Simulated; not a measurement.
# Gd2Se2, PBE: a self-consistent calculation at fixed positions

Program: an electronic-structure code (development build), plane waves with its own PAW datasets. The cell is strained, with displaced atoms. It was generated, and needn't be a real material.

## Input

Lengths are in Å, energies in eV and positions fractional. Keys for the starting density, mixing and convergence are left out.

```yaml
crystal:
  lattice:
    - [-2.869242, 0.054082, 2.834684]
    - [3.006935, -0.011671, 2.972376]
    - [-0.065753, 5.885065, 0.04241]
  atoms:
    - { symbol: Gd, position: [0.047128, 0.001117, 0.979273] }
    - { symbol: Gd, position: [0.528194, 0.514604, 0.491179] }
    - { symbol: Se, position: [0.017693, 0.977565, 0.494511] }
    - { symbol: Se, position: [0.486379, 0.487045, 0.005868] }
kpoints:
  mp_grid: { grid: [5, 4, 3], shift: [0.0, 0.5, 0.0] }
magnetization:
  spin_polarized: false
scf:
  occupations: { method: fermi_dirac }
  lower_state_search: "off"
hamiltonian:
  pseudopotentials: { kind: paw }
  xc: pbe
basis:
  ecutwfc: 420
```

## Result

- Free energy: -29596.4638 eV per cell, -7399.1159 eV per atom (its zero depends on the PAW datasets)
- Energy extrapolated to zero smearing: -29595.6247 eV per cell
- Valence electrons: 68
- k-points at the start of the run: 30
- Spin: not polarised

Electrons near each atom are the smooth valence density's integral over a sphere (radii in Å: Gd 1.40, Se 1.40). The spheres may overlap, only waves up to 11 Å⁻¹ are summed, and the values aren't ionic charges.

| Atom | Electrons |
|---|---|
| Gd 1 | 15.92 |
| Gd 2 | 15.90 |
| Se 3 | 15.21 |
| Se 4 | 15.22 |

Long-wave Fourier components of the smooth valence density, as its integral over the cell times exp(-iG·r), in electrons:

| h k l | d, Å | Re | Im |
|---|---|---|---|
| 0 0 1 | 5.883 | -0.11 | 0.12 |
| 0 1 0 | 4.228 | -0.03 | 1.91 |
| 1 0 0 | 4.032 | -0.40 | -4.04 |
| 0 1 -1 | 3.442 | -0.36 | -6.02 |
| 0 1 1 | 3.425 | -0.19 | -1.60 |
| 1 0 1 | 3.368 | -0.53 | -3.00 |
| 1 0 -1 | 3.286 | -1.52 | -7.09 |
| 0 0 2 | 2.942 | 41.9 | 3.77 |
| 1 -1 0 | 2.935 | 41.5 | -6.48 |
| 1 1 0 | 2.901 | 40.9 | -3.68 |
| 1 -1 1 | 2.651 | 0.12 | 0.63 |
| 1 1 1 | 2.618 | 0.01 | 1.03 |
| 1 -1 -1 | 2.603 | -0.31 | 0.72 |
| 1 1 -1 | 2.586 | -0.57 | 1.09 |

This state isn't known to be the ground state.
